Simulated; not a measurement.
# Cd2C2O6, HSE06: a self-consistent calculation at fixed positions

Program: an electronic-structure code (development build), plane waves with its own PAW datasets. The cell is strained, with displaced atoms. It was generated, and needn't be a real material.

## Input

Lengths are in Å, energies in eV and positions fractional. Keys for the starting density, mixing and convergence are left out.

```yaml
crystal:
  lattice:
    - [2.018384, -4.522471, 0.003211]
    - [2.013678, -1.82463, -4.11322]
    - [4.133252, 1.780931, 4.091724]
  atoms:
    - { symbol: Cd, position: [0.003239, 0.983141, 0.981861] }
    - { symbol: Cd, position: [0.477757, 0.989333, 0.50136] }
    - { symbol: C, position: [0.782572, 0.467566, 0.724802] }
    - { symbol: C, position: [0.243985, 0.542715, 0.256484] }
    - { symbol: O, position: [0.251268, 0.498954, 0.75164] }
    - { symbol: O, position: [0.23455, 0.013009, 0.750834] }
    - { symbol: O, position: [0.716659, 0.033441, 0.770934] }
    - { symbol: O, position: [0.791928, 0.487948, 0.246105] }
    - { symbol: O, position: [0.793582, 0.978813, 0.215948] }
    - { symbol: O, position: [0.233239, 0.971949, 0.27545] }
kpoints:
  mp_grid: { grid: [3, 3, 2], shift: [0, 0, 0] }
magnetization:
  spin_polarized: false
scf:
  occupations: { method: gaussian, width: 0.0111 }
hamiltonian:
  pseudopotentials: { kind: paw }
  xc: hse06
basis:
  ecutwfc: 420
```

## Result

The hybrid ran on the mesh above. Its free energy and density were then corrected to a 4×5×4 mesh, by adding the change that a PBE run showed between the two meshes.

- Free energy: -20381.3160 eV per cell, -2038.1316 eV per atom (its zero depends on the PAW datasets)
- Valence electrons: 84
- k-points at the start of the run: 10
- Spin: not polarised

Electrons near each atom are the smooth valence density's integral over a sphere (radii in Å: Cd 1.40, C 1.06, O 0.95). The spheres may overlap, only waves up to 11 Å⁻¹ are summed, and the values aren't ionic charges.

| Atom | Electrons |
|---|---|
| Cd 1 | 20.31 |
| Cd 2 | 19.89 |
| C 3 | 2.63 |
| C 4 | 2.68 |
| O 5 | 5.60 |
| O 6 | 5.68 |
| O 7 | 5.57 |
| O 8 | 5.55 |
| O 9 | 5.62 |
| O 10 | 5.58 |

Long-wave Fourier components of the smooth valence density, as its integral over the cell times exp(-iG·r), in electrons:

| h k l | d, Å | Re | Im |
|---|---|---|---|
| 0 0 1 | 5.401 | 0.49 | 2.22 |
| 1 1 0 | 4.157 | 2.06 | -1.68 |
| 1 0 0 | 4.129 | 3.39 | -2.97 |
| 0 1 -1 | 4.110 | -2.57 | -1.60 |
| 1 0 1 | 3.793 | 35.2 | 2.33 |
| 0 1 0 | 3.781 | 35.1 | 2.42 |
| 1 1 -1 | 3.765 | 34.7 | 7.02 |
| 1 1 1 | 2.965 | 20.8 | 6.26 |
| 1 0 -1 | 2.932 | 21.0 | 5.06 |
| 0 1 -2 | 2.924 | 21.6 | -1.53 |
| 0 0 2 | 2.701 | -2.69 | 2.77 |
| 1 0 2 | 2.591 | 0.23 | 1.03 |
| 0 1 1 | 2.589 | 3.35 | 1.96 |
| 1 1 -2 | 2.567 | -2.04 | -4.46 |

This state isn't known to be the ground state.
